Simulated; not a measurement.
# BRu, a composed functional: a self-consistent calculation at fixed positions

Program: an electronic-structure code (development build), plane waves with its own PAW datasets. The cell is a known structure type with other elements put in, at an estimated volume. It was generated, and needn't be a real material.

## Input

Lengths are in Å, energies in eV and positions fractional. Keys for the starting density, mixing and convergence are left out.

```yaml
crystal:
  lattice:
    - [0.0, 1.8888722, 1.8888722]
    - [1.8888722, 0.0, 1.8888722]
    - [1.8888722, 1.8888722, 0.0]
  atoms:
    - { symbol: B, position: [0.5, 0.5, 0.5] }
    - { symbol: Ru, position: [0.0, 0.0, 0.0] }
kpoints:
  mp_grid: { grid: [8, 8, 8], shift: [0.0, 0.0, 0.0] }
magnetization:
  spin_polarized: false
scf:
  occupations: { method: fermi_dirac, width: 0.0133 }
  lower_state_search: "off"
hamiltonian:
  pseudopotentials: { kind: paw }
  xc: { exchange: r2scan, correlation: pbe }
basis:
  ecutwfc: 500
```

## Result

- Free energy: -6041.7187 eV per cell, -3020.8594 eV per atom (its zero depends on the PAW datasets)
- Energy extrapolated to zero smearing: -6041.7182 eV per cell
- Valence electrons: 19
- k-points at the start of the run: 29
- Spin: not polarised

Electrons near each atom are the smooth valence density's integral over a sphere (radii in Å: B 1.15, Ru 1.40). The spheres may overlap, only waves up to 11 Å⁻¹ are summed, and the values aren't ionic charges.

| Atom | Electrons |
|---|---|
| B 1 | 5.09 |
| Ru 2 | 17.60 |

Long-wave Fourier components of the smooth valence density, as its integral over the cell times exp(-iG·r), in electrons:

| h k l | d, Å | Re | Im |
|---|---|---|---|
| 0 0 1 | 2.181 | 5.93 | 0.00 |
| 0 1 0 | 2.181 | 5.93 | 0.00 |
| 1 0 0 | 2.181 | 5.93 | 0.00 |
| 1 1 1 | 2.181 | 5.93 | 0.00 |
| 0 1 1 | 1.889 | 5.74 | 0.00 |
| 1 0 1 | 1.889 | 5.74 | 0.00 |
| 1 1 0 | 1.889 | 5.74 | 0.00 |
| 0 1 -1 | 1.336 | 2.11 | 0.00 |
| 1 0 -1 | 1.336 | 2.11 | 0.00 |
| 1 1 2 | 1.336 | 2.11 | 0.00 |
| 1 2 1 | 1.336 | 2.11 | 0.00 |
| 1 -1 0 | 1.336 | 2.11 | 0.00 |
| 2 1 1 | 1.336 | 2.11 | 0.00 |
| 0 1 2 | 1.139 | 1.15 | 0.00 |

This state isn't known to be the ground state.
